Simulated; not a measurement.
# CuKZr2B2, HSE06: a self-consistent calculation at fixed positions

Program: an electronic-structure code (development build), plane waves with its own PAW datasets. The cell is a known structure type with other elements put in, at an estimated volume. It was generated, and needn't be a real material.

## Input

Lengths are in Å, energies in eV and positions fractional. Keys for the starting density, mixing and convergence are left out.

```yaml
crystal:
  lattice:
    - [0.0, 4.166537, 0.0]
    - [4.166537, 0.0, 0.0]
    - [2.083268, 2.083268, -5.243558]
  atoms:
    - { symbol: Cu, position: [0.0, 0.0, 0.0] }
    - { symbol: K, position: [0.581, 0.581, 0.838] }
    - { symbol: Zr, position: [0.266, 0.766, 0.468] }
    - { symbol: Zr, position: [0.766, 0.266, 0.468] }
    - { symbol: B, position: [0.833, 0.833, 0.334] }
    - { symbol: B, position: [0.159, 0.159, 0.682] }
kpoints:
  mp_grid: { grid: [3, 3, 2], shift: [0, 0, 0] }
magnetization:
  spin_polarized: false
scf:
  occupations: { method: fermi_dirac, width: 0.0213 }
hamiltonian:
  pseudopotentials: { kind: paw }
  xc: hse06
basis:
  ecutwfc: 420
```

## Result

The hybrid ran on the mesh above. Its free energy and density were then corrected to a 5×5×4 mesh, by adding the change that a PBE run showed between the two meshes.

- Free energy: -16841.4938 eV per cell, -2806.9156 eV per atom (its zero depends on the PAW datasets)
- Valence electrons: 58
- k-points at the start of the run: 8
- Spin: not polarised

Electrons near each atom are the smooth valence density's integral over a sphere (radii in Å: Cu 1.40, K 1.40, Zr 1.40, B 1.15). The spheres may overlap, only waves up to 11 Å⁻¹ are summed, and the values aren't ionic charges.

| Atom | Electrons |
|---|---|
| Cu 1 | 19.41 |
| K 2 | 8.17 |
| Zr 3 | 10.49 |
| Zr 4 | 10.49 |
| B 5 | 3.67 |
| B 6 | 3.53 |

Long-wave Fourier components of the smooth valence density, as its integral over the cell times exp(-iG·r), in electrons:

| h k l | d, Å | Re | Im |
|---|---|---|---|
| 0 0 1 | 5.244 | 0.54 | 2.54 |
| 0 1 1 | 3.872 | 12.9 | -3.07 |
| 1 0 1 | 3.872 | 12.9 | -3.07 |
| 0 1 0 | 3.872 | 12.9 | 3.07 |
| 1 0 0 | 3.872 | 12.9 | 3.07 |
| 1 -1 0 | 2.946 | 10.9 | 0.00 |
| 1 1 1 | 2.946 | 10.9 | 0.00 |
| 0 1 2 | 2.678 | 11.0 | -4.26 |
| 0 1 -1 | 2.678 | 11.0 | 4.26 |
| 1 0 2 | 2.678 | 11.0 | -4.26 |
| 1 0 -1 | 2.678 | 11.0 | 4.26 |
| 0 0 2 | 2.622 | 19.9 | 8.20 |
| 1 1 0 | 2.568 | 24.1 | -5.56 |
| 1 1 2 | 2.568 | 24.1 | 5.58 |

This state isn't known to be the ground state.
